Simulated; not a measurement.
# Li2Ta2N4, PBE: a self-consistent calculation at fixed positions

Program: an electronic-structure code (development build), plane waves with its own PAW datasets. The cell is a known structure type with other elements put in, at an estimated volume. It was generated, and needn't be a real material.

## Input

Lengths are in Å, energies in eV and positions fractional. Keys for the starting density, mixing and convergence are left out.

```yaml
crystal:
  lattice:
    - [0.0, 4.115947, 0.0]
    - [4.115947, 0.0, 0.0]
    - [2.057973, 2.057973, -5.176266]
  atoms:
    - { symbol: Li, position: [0.625, 0.375, 0.25] }
    - { symbol: Li, position: [0.375, 0.625, 0.75] }
    - { symbol: Ta, position: [0.875, 0.125, 0.75] }
    - { symbol: Ta, position: [0.125, 0.875, 0.25] }
    - { symbol: "N", position: [0.33425, 0.08425, 0.8315] }
    - { symbol: "N", position: [0.08425, 0.33425, 0.3315] }
    - { symbol: "N", position: [0.66575, 0.91575, 0.1685] }
    - { symbol: "N", position: [0.91575, 0.66575, 0.6685] }
kpoints:
  mp_grid: { grid: [5, 5, 4], shift: [0.0, 0.0, 0.5] }
magnetization:
  spin_polarized: false
scf:
  occupations: { method: fermi_dirac }
  lower_state_search: "off"
hamiltonian:
  pseudopotentials: { kind: paw }
  xc: pbe
basis:
  ecutwfc: 420
```

## Result

- Free energy: -21818.2029 eV per cell, -2727.2754 eV per atom (its zero depends on the PAW datasets)
- Energy extrapolated to zero smearing: -21818.2012 eV per cell
- Valence electrons: 52
- k-points at the start of the run: 30
- Spin: not polarised

Electrons near each atom are the smooth valence density's integral over a sphere (radii in Å: Li 1.40, Ta 1.40, N 1.02). The spheres may overlap, only waves up to 11 Å⁻¹ are summed, and the values aren't ionic charges.

| Atom | Electrons |
|---|---|
| Li 1 | 3.38 |
| Li 2 | 3.38 |
| Ta 3 | 11.47 |
| Ta 4 | 11.47 |
| N 5 | 5.01 |
| N 6 | 5.01 |
| N 7 | 5.01 |
| N 8 | 5.01 |

Long-wave Fourier components of the smooth valence density, as its integral over the cell times exp(-iG·r), in electrons:

| h k l | d, Å | Re | Im |
|---|---|---|---|
| 0 1 0 | 3.825 | 11.4 | 0.00 |
| 0 1 1 | 3.825 | 11.4 | 0.00 |
| 1 0 0 | 3.825 | 11.4 | 0.00 |
| 1 0 1 | 3.825 | -11.4 | 0.00 |
| 1 0 -1 | 2.644 | -0.86 | 0.00 |
| 0 1 2 | 2.644 | 0.86 | 0.00 |
| 0 1 -1 | 2.644 | 0.86 | 0.00 |
| 1 0 2 | 2.644 | 0.86 | 0.00 |
| 0 0 2 | 2.588 | -20.6 | 0.00 |
| 1 1 0 | 2.537 | 3.44 | 0.00 |
| 1 1 2 | 2.537 | -3.44 | 0.00 |
| 1 -1 -1 | 2.537 | 3.44 | 0.00 |
| 1 -1 1 | 2.537 | -3.44 | 0.00 |
| 0 2 1 | 2.058 | 19.2 | 0.00 |

This state isn't known to be the ground state.
